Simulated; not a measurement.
# O8Cl2Cs2, a composed functional: a self-consistent calculation at fixed positions

Program: an electronic-structure code (development build), plane waves with its own PAW datasets. The cell is a known structure type with other elements put in, at an estimated volume. It was generated, and needn't be a real material.

## Input

Lengths are in Å, energies in eV and positions fractional. Keys for the starting density, mixing and convergence are left out.

```yaml
crystal:
  lattice:
    - [0.0, 5.66612, 0.0]
    - [5.66612, 0.0, 0.0]
    - [2.83306, 2.83306, -7.301128]
  atoms:
    - { symbol: O, position: [0.6692, 0.4387, 0.123] }
    - { symbol: O, position: [0.1887, 0.4578, 0.623] }
    - { symbol: O, position: [0.2078, 0.4383, 0.123] }
    - { symbol: O, position: [0.1883, 0.9192, 0.623] }
    - { symbol: O, position: [0.0808, 0.8113, 0.377] }
    - { symbol: O, position: [0.5613, 0.7922, 0.877] }
    - { symbol: O, position: [0.5422, 0.8117, 0.377] }
    - { symbol: O, position: [0.5617, 0.3308, 0.877] }
    - { symbol: Cl, position: [0.5, 0.5, 0.0] }
    - { symbol: Cl, position: [0.25, 0.75, 0.5] }
    - { symbol: Cs, position: [0.0, 0.0, 0.0] }
    - { symbol: Cs, position: [0.75, 0.25, 0.5] }
kpoints:
  mp_grid: { grid: [4, 4, 3], shift: [0.0, 0.0, 0.0] }
magnetization:
  spin_polarized: false
scf:
  occupations: { method: fermi_dirac }
  lower_state_search: "off"
hamiltonian:
  pseudopotentials: { kind: paw }
  xc: { exchange: r2scan, correlation: pbe }
basis:
  ecutwfc: 500
```

## Result

- Free energy: -18071.6341 eV per cell, -1505.9695 eV per atom (its zero depends on the PAW datasets)
- Energy extrapolated to zero smearing: -18071.6341 eV per cell
- Valence electrons: 80
- k-points at the start of the run: 26
- Spin: not polarised

Electrons near each atom are the smooth valence density's integral over a sphere (radii in Å: O 0.95, Cl 1.28, Cs 1.40). The spheres may overlap, only waves up to 11 Å⁻¹ are summed, and the values aren't ionic charges.

| Atom | Electrons |
|---|---|
| O 1 | 5.72 |
| O 2 | 5.72 |
| O 3 | 5.72 |
| O 4 | 5.72 |
| O 5 | 5.72 |
| O 6 | 5.72 |
| O 7 | 5.72 |
| O 8 | 5.72 |
| Cl 9 | 8.52 |
| Cl 10 | 8.52 |
| Cs 11 | 6.70 |
| Cs 12 | 6.70 |

Long-wave Fourier components of the smooth valence density, as the integral over the cell of the density times exp(-iG·r), in electrons:

| h k l | d, Å | Re | Im |
|---|---|---|---|
| 0 1 0 | 5.282 | -6.89 | 6.89 |
| 0 1 1 | 5.282 | -6.89 | -6.89 |
| 1 0 0 | 5.282 | -6.89 | -6.89 |
| 1 0 1 | 5.282 | -6.89 | 6.89 |
| 0 1 2 | 3.692 | -11.9 | 11.9 |
| 0 1 -1 | 3.692 | -11.9 | -11.9 |
| 1 0 2 | 3.692 | -11.9 | -11.9 |
| 1 0 -1 | 3.692 | -11.9 | 11.9 |
| 0 0 2 | 3.651 | 17.0 | 0.00 |
| 1 1 0 | 3.512 | 18.5 | 0.00 |
| 1 1 2 | 3.512 | 18.5 | 0.00 |
| 1 -1 1 | 3.512 | 18.5 | 0.00 |
| 1 -1 -1 | 3.512 | 18.5 | 0.00 |
| 0 2 1 | 2.833 | 10.9 | 0.00 |

This state isn't known to be the ground state.
